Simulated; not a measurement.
# In4Er4, PBE: a self-consistent calculation at fixed positions

Program: an electronic-structure code (development build), plane waves with its own PAW datasets. The cell is strained, with displaced atoms. It was generated, and needn't be a real material.

## Input

Lengths are in Å, energies in eV and positions fractional. Keys for the starting density, mixing and convergence are left out.

```yaml
crystal:
  lattice:
    - [7.515472, 3.69006, 0.123981]
    - [0.052545, 7.275031, 0.119669]
    - [0.032073, 0.059834, 3.780631]
  atoms:
    - { symbol: In, position: [0.249779, 0.075429, 0.527812] }
    - { symbol: In, position: [0.25274, 0.647093, 0.52572] }
    - { symbol: In, position: [0.740032, 0.358074, 0.542953] }
    - { symbol: In, position: [0.718532, 0.873407, 0.516988] }
    - { symbol: Er, position: [0.963638, 0.0357, 0.993752], spin: 3.0 }
    - { symbol: Er, position: [0.999027, 0.478321, 0.917441], spin: 3.0 }
    - { symbol: Er, position: [0.505916, 0.229432, 0.878511], spin: 3.0 }
    - { symbol: Er, position: [0.48977, 0.707194, 0.033352], spin: 3.0 }
kpoints:
  mp_grid: { grid: [3, 3, 5], shift: [0.0, 0.5, 0.5] }
magnetization:
  spin_polarized: true
scf:
  occupations: { method: fermi_dirac, width: 0.135 }
hamiltonian:
  pseudopotentials: { kind: paw }
  xc: pbe
basis:
  ecutwfc: 420
```

## Result

- Free energy: -70742.9387 eV per cell, -8842.8673 eV per atom (its zero depends on the PAW datasets)
- Energy extrapolated to zero smearing: -70742.4312 eV per cell
- Valence electrons: 140
- k-points at the start of the run: 23
- Spin: collinear
- Total spin moment of the cell: about 9.9 μB

Electrons near each atom are the smooth valence density's integral over a sphere (radii in Å: In 1.40, Er 1.40). The spheres may overlap, only waves up to 11 Å⁻¹ are summed, and the values aren't ionic charges. The spin moments are the program's own, from other spheres that don't overlap.

| Atom | Electrons | Spin moment, μB |
|---|---|---|
| In 1 | 11.57 | -0.01 |
| In 2 | 11.60 | -0.01 |
| In 3 | 11.72 | -0.01 |
| In 4 | 11.57 | 0.00 |
| Er 5 | 20.01 | 2.46 |
| Er 6 | 19.92 | 2.45 |
| Er 7 | 20.04 | 2.46 |
| Er 8 | 20.03 | 2.47 |

Long-wave Fourier components of the smooth valence density, as its integral over the cell times exp(-iG·r), in electrons:

| h k l | d, Å | Re | Im |
|---|---|---|---|
| 1 0 0 | 7.488 | -3.73 | 3.93 |
| 1 1 0 | 6.577 | 8.67 | -5.53 |
| 0 1 0 | 6.506 | 1.09 | -4.46 |
| 2 1 0 | 4.142 | -7.54 | -4.11 |
| 1 -1 0 | 4.089 | -5.72 | 8.48 |
| 0 0 1 | 3.779 | 23.2 | 23.3 |
| 2 0 0 | 3.744 | 28.5 | 4.02 |
| 1 2 0 | 3.636 | 27.7 | 6.72 |
| 1 0 1 | 3.396 | 3.38 | 3.78 |
| 1 0 -1 | 3.351 | 5.60 | 2.89 |
| 1 1 1 | 3.329 | -7.71 | -9.97 |
| 0 1 1 | 3.299 | 11.7 | -9.19 |
| 2 2 0 | 3.289 | 6.64 | -8.65 |
| 0 2 0 | 3.253 | 1.18 | -12.6 |

This state isn't known to be the ground state. An open f shell has many self-consistent states, and a run often ends in a higher one.
